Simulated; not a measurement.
# Ir6Mo2, PBEsol: a self-consistent calculation at fixed positions

Program: an electronic-structure code (development build), plane waves with its own PAW datasets. The cell is strained, with displaced atoms. It was generated, and needn't be a real material.

## Input

Lengths are in Å, energies in eV and positions fractional. Keys for the starting density, mixing and convergence are left out.

```yaml
crystal:
  lattice:
    - [2.774803, 4.539722, -0.166348]
    - [-2.621265, 4.451077, -0.035917]
    - [-0.104235, -0.093325, 4.220487]
  atoms:
    - { symbol: Ir, position: [0.865535, 0.795626, 0.239186] }
    - { symbol: Ir, position: [0.130387, 0.703176, 0.768787] }
    - { symbol: Ir, position: [0.322426, 0.825689, 0.24311] }
    - { symbol: Ir, position: [0.174925, 0.157066, 0.773408] }
    - { symbol: Ir, position: [0.83875, 0.303202, 0.199369] }
    - { symbol: Ir, position: [0.645474, 0.186974, 0.79529] }
    - { symbol: Mo, position: [0.33637, 0.323322, 0.248025] }
    - { symbol: Mo, position: [0.666094, 0.662661, 0.691455] }
kpoints:
  mp_grid: { grid: [4, 4, 4], shift: [0.0, 0.0, 0.5] }
magnetization:
  spin_polarized: false
scf:
  occupations: { method: fermi_dirac }
  lower_state_search: "off"
hamiltonian:
  pseudopotentials: { kind: paw }
  xc: pbesol
basis:
  ecutwfc: 420
```

## Result

- Free energy: -80585.7039 eV per cell, -10073.2130 eV per atom (its zero depends on the PAW datasets)
- Energy extrapolated to zero smearing: -80585.6209 eV per cell
- Valence electrons: 130
- k-points at the start of the run: 32
- Spin: not polarised

Electrons near each atom are the smooth valence density's integral over a sphere (radii in Å: Ir 1.40, Mo 1.40). The spheres may overlap, only waves up to 11 Å⁻¹ are summed, and the values aren't ionic charges.

| Atom | Electrons |
|---|---|
| Ir 1 | 16.85 |
| Ir 2 | 16.88 |
| Ir 3 | 16.86 |
| Ir 4 | 16.80 |
| Ir 5 | 17.01 |
| Ir 6 | 17.00 |
| Mo 7 | 13.46 |
| Mo 8 | 13.37 |

Long-wave Fourier components of the smooth valence density, as its integral over the cell times exp(-iG·r), in electrons:

| h k l | d, Å | Re | Im |
|---|---|---|---|
| 1 0 0 | 4.687 | 6.25 | -1.69 |
| 0 1 0 | 4.557 | 3.78 | 0.92 |
| 1 1 0 | 4.490 | 5.12 | 1.36 |
| 0 0 1 | 4.214 | 8.87 | -0.74 |
| 1 0 -1 | 3.239 | 1.09 | 1.89 |
| 1 1 -1 | 3.142 | 6.92 | 3.76 |
| 0 1 1 | 3.123 | 6.41 | -5.64 |
| 0 1 -1 | 3.066 | -1.61 | -8.96 |
| 1 0 1 | 3.038 | 5.14 | -1.20 |
| 1 1 1 | 3.008 | 2.05 | 1.48 |
| 1 -1 0 | 2.695 | -3.54 | -9.93 |
| 2 1 0 | 2.653 | -3.94 | 2.44 |
| 1 2 0 | 2.582 | -3.07 | -2.38 |
| 2 0 0 | 2.344 | -20.8 | -0.59 |

This state isn't known to be the ground state.
